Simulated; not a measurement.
# ErC4O4, r2SCAN: a self-consistent calculation at fixed positions

Program: an electronic-structure code (development build), plane waves with its own PAW datasets. The system is an isolated atom, molecule or cluster in a periodic box.

## Input

Lengths are in Å, energies in eV and positions fractional. Keys for the starting density, mixing and convergence are left out.

```yaml
crystal:
  lattice:
    - [13.907953, 0.0, 0.0]
    - [0.0, 13.907953, 0.0]
    - [0.0, 0.0, 13.907953]
  atoms:
    - { symbol: Er, position: [0.5, 0.5, 0.5], spin: 3.0 }
    - { symbol: C, position: [0.614111095, 0.614111095, 0.614111095] }
    - { symbol: O, position: [0.661850171, 0.661850171, 0.661850171] }
    - { symbol: C, position: [0.614111095, 0.385888905, 0.385888905] }
    - { symbol: O, position: [0.661850171, 0.338149829, 0.338149829] }
    - { symbol: C, position: [0.385888905, 0.614111095, 0.385888905] }
    - { symbol: O, position: [0.338149829, 0.661850171, 0.338149829] }
    - { symbol: C, position: [0.385888905, 0.385888905, 0.614111095] }
    - { symbol: O, position: [0.338149829, 0.338149829, 0.661850171] }
kpoints:
  mp_grid: { grid: [1, 1, 1], shift: [0.0, 0.0, 0.0] }
magnetization:
  spin_polarized: true
scf:
  occupations: { method: fermi_dirac, width: 0.0133 }
  lower_state_search: "off"
hamiltonian:
  pseudopotentials: { kind: paw }
  xc: r2scan
basis:
  ecutwfc: 500
```

## Result

- Free energy: -15370.8525 eV per cell, -1707.8725 eV per atom (its zero depends on the PAW datasets)
- Valence electrons: 62
- Spin: collinear
- Total spin moment of the cell: about 4.6 μB

Electrons near each atom are the smooth valence density's integral over a sphere (radii in Å: Er 1.40, C 1.06, O 0.95). The spheres may overlap, only waves up to 11 Å⁻¹ are summed, and the values aren't ionic charges. The spin moments are the program's own, from other spheres that don't overlap.

| Atom | Electrons | Spin moment, μB |
|---|---|---|
| Er 1 | 19.85 | 2.59 |
| C 2 | 4.70 | 0.04 |
| O 3 | 5.98 | 0.05 |
| C 4 | 4.70 | 0.04 |
| O 5 | 5.98 | 0.05 |
| C 6 | 4.70 | 0.04 |
| O 7 | 5.98 | 0.05 |
| C 8 | 4.70 | 0.04 |
| O 9 | 5.98 | 0.05 |

Long-wave Fourier components of the smooth valence density, as its integral over the cell times exp(-iG·r), in electrons:

| h k l | d, Å | Re | Im |
|---|---|---|---|
| 0 0 1 | 13.908 | -45.4 | 0.00 |
| 0 1 0 | 13.908 | -45.4 | 0.00 |
| 1 0 0 | 13.908 | -45.4 | 0.00 |
| 0 1 1 | 9.834 | 35.7 | 0.00 |
| 0 1 -1 | 9.834 | 35.7 | 0.00 |
| 1 0 1 | 9.834 | 35.7 | 0.00 |
| 1 0 -1 | 9.834 | 35.7 | 0.00 |
| 1 1 0 | 9.834 | 35.7 | 0.00 |
| 1 -1 0 | 9.834 | 35.7 | 0.00 |
| 1 1 1 | 8.030 | -29.8 | -18.4 |
| 1 1 -1 | 8.030 | -29.8 | 18.4 |
| 1 -1 1 | 8.030 | -29.8 | 18.4 |
| 1 -1 -1 | 8.030 | -29.8 | -18.4 |
| 0 0 2 | 6.954 | 11.6 | 0.00 |

A later search on this cell and these settings reached a state 88 meV per atom lower, so the state above isn't the ground state. It didn't hold when the run was restarted.
